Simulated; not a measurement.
# Na2Sb2O4, B3LYP: a self-consistent calculation at fixed positions

Program: an electronic-structure code (development build), plane waves with its own PAW datasets. The cell is a known structure type with other elements put in, then strained and with its atoms displaced. It was generated, and needn't be a real material. It carries a charge of +1 e.

## Input

Lengths are in Å, energies in eV and positions fractional. Keys for the starting density, mixing and convergence are left out.

```yaml
crystal:
  lattice:
    - [3.530865, 4.254328, 0.019668]
    - [3.729184, -4.418754, -0.023566]
    - [2.642688, -0.080745, -4.236866]
  atoms:
    - { symbol: Na, position: [0.643976, 0.353459, 0.744348] }
    - { symbol: Na, position: [0.318427, 0.634068, 0.28935] }
    - { symbol: Sb, position: [0.108674, 0.940287, 0.759603] }
    - { symbol: Sb, position: [0.875908, 0.066158, 0.261064] }
    - { symbol: O, position: [0.783623, 0.878222, 0.708901] }
    - { symbol: O, position: [0.138624, 0.205785, 0.819429] }
    - { symbol: O, position: [0.204683, 0.133976, 0.279578] }
    - { symbol: O, position: [0.897761, 0.813259, 0.195996] }
kpoints:
  mp_grid: { grid: [2, 2, 3], shift: [0, 0, 0] }
magnetization:
  spin_polarized: false
scf:
  occupations: { method: cold, width: 0.0705 }
hamiltonian:
  pseudopotentials: { kind: paw }
  xc: b3lyp
total_charge: 1
basis:
  ecutwfc: 420
```

## Result

The hybrid ran on the mesh above. Its free energy and density were then corrected to a 4×4×4 mesh, by adding the change that a BLYP run showed between the two meshes.

- Free energy: -18256.6063 eV per cell, -2282.0758 eV per atom (its zero depends on the PAW datasets)
- Valence electrons: 71
- k-points at the start of the run: 8
- Spin: not polarised

Electrons near each atom are the smooth valence density's integral over a sphere (radii in Å: Na 1.40, Sb 1.40, O 0.95). The spheres may overlap, only waves up to 11 Å⁻¹ are summed, and the values aren't ionic charges.

| Atom | Electrons |
|---|---|
| Na 1 | 8.13 |
| Na 2 | 8.12 |
| Sb 3 | 14.64 |
| Sb 4 | 14.93 |
| O 5 | 5.84 |
| O 6 | 6.06 |
| O 7 | 5.83 |
| O 8 | 6.15 |

Long-wave Fourier components of the smooth valence density, as the integral over the cell of the density times exp(-iG·r), in electrons:

| h k l | d, Å | Re | Im |
|---|---|---|---|
| 0 1 0 | 5.099 | 23.4 | -1.39 |
| 1 0 0 | 4.941 | 20.0 | -0.97 |
| 0 1 1 | 4.341 | 5.45 | -1.29 |
| 1 -1 0 | 4.333 | 23.3 | 0.42 |
| 0 0 1 | 4.235 | -0.43 | -0.08 |
| 1 0 1 | 4.202 | 1.98 | -2.70 |
| 1 1 1 | 3.533 | 6.08 | -2.00 |
| 1 1 0 | 3.078 | 21.4 | 3.27 |
| 1 -1 -1 | 3.044 | -17.9 | -4.26 |
| 1 -1 1 | 3.014 | 22.0 | -0.87 |
| 0 2 1 | 2.803 | -30.2 | 1.52 |
| 0 1 -1 | 2.718 | -3.90 | -1.21 |
| 1 0 -1 | 2.704 | 4.81 | 1.63 |
| 2 0 1 | 2.678 | 33.3 | -0.30 |

This state isn't known to be the ground state.
